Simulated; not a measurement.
# Pb2Ga4O8, r2SCAN: a self-consistent calculation at fixed positions

Program: an electronic-structure code (development build), plane waves with its own PAW datasets. The cell is strained, with displaced atoms. It was generated, and needn't be a real material.

## Input

Lengths are in Å, energies in eV and positions fractional. Keys for the starting density, mixing and convergence are left out.

```yaml
crystal:
  lattice:
    - [-8.82834, 0.072014, -0.065735]
    - [0.040016, -0.061985, 5.343459]
    - [-0.019564, 4.883562, 2.615777]
  atoms:
    - { symbol: Pb, position: [0.732262, 0.982528, 0.063737] }
    - { symbol: Pb, position: [0.257883, 0.032689, 0.914533] }
    - { symbol: Ga, position: [0.924903, 0.303731, 0.357946] }
    - { symbol: Ga, position: [0.068238, 0.628224, 0.648642] }
    - { symbol: Ga, position: [0.547175, 0.268238, 0.343992] }
    - { symbol: Ga, position: [0.439896, 0.649609, 0.635006] }
    - { symbol: O, position: [0.954412, 0.65578, 0.328629] }
    - { symbol: O, position: [0.032916, 0.949095, 0.662776] }
    - { symbol: O, position: [0.562412, 0.623873, 0.37681] }
    - { symbol: O, position: [0.456365, 0.995658, 0.656808] }
    - { symbol: O, position: [0.960862, 0.345388, 0.978727] }
    - { symbol: O, position: [0.494008, 0.316654, 0.962813] }
    - { symbol: O, position: [0.744351, 0.173733, 0.339944] }
    - { symbol: O, position: [0.265027, 0.498476, 0.618996] }
kpoints:
  mp_grid: { grid: [2, 4, 4], shift: [0.0, 0.5, 0.5] }
magnetization:
  spin_polarized: false
scf:
  occupations: { method: methfessel_paxton, width: 0.1794 }
  lower_state_search: "off"
hamiltonian:
  pseudopotentials: { kind: paw }
  xc: r2scan
basis:
  ecutwfc: 500
```

## Result

- Free energy: -43553.4505 eV per cell, -3110.9608 eV per atom (its zero depends on the PAW datasets)
- Energy extrapolated to zero smearing: -43553.4505 eV per cell
- Valence electrons: 128
- k-points at the start of the run: 16
- Spin: not polarised

Electrons near each atom are the smooth valence density's integral over a sphere (radii in Å: Pb 1.40, Ga 1.40, O 0.95). The spheres may overlap, only waves up to 11 Å⁻¹ are summed, and the values aren't ionic charges.

| Atom | Electrons |
|---|---|
| Pb 1 | 11.86 |
| Pb 2 | 11.81 |
| Ga 3 | 12.90 |
| Ga 4 | 12.86 |
| Ga 5 | 12.80 |
| Ga 6 | 13.27 |
| O 7 | 5.67 |
| O 8 | 5.67 |
| O 9 | 5.71 |
| O 10 | 5.73 |
| O 11 | 5.62 |
| O 12 | 5.65 |
| O 13 | 5.86 |
| O 14 | 5.80 |

Long-wave Fourier components of the smooth valence density, as the integral over the cell of the density times exp(-iG·r), in electrons:

| h k l | d, Å | Re | Im |
|---|---|---|---|
| 1 0 0 | 8.827 | -3.57 | 1.92 |
| 0 0 1 | 4.913 | -16.1 | 2.42 |
| 0 1 0 | 4.739 | -2.66 | -9.44 |
| 0 1 1 | 4.649 | 0.55 | -9.52 |
| 2 0 0 | 4.413 | 27.2 | 3.96 |
| 1 0 1 | 4.322 | 34.9 | 2.34 |
| 1 0 -1 | 4.264 | -33.2 | 2.37 |
| 1 -1 0 | 4.212 | -18.0 | 2.51 |
| 1 1 0 | 4.140 | 9.65 | 8.88 |
| 1 -1 -1 | 4.122 | 8.52 | -9.98 |
| 1 1 1 | 4.104 | -10.0 | -5.39 |
| 2 0 1 | 3.310 | -24.7 | 2.08 |
| 2 -1 0 | 3.264 | -29.7 | -4.16 |
| 2 0 -1 | 3.257 | -23.4 | -1.86 |

This state isn't known to be the ground state.
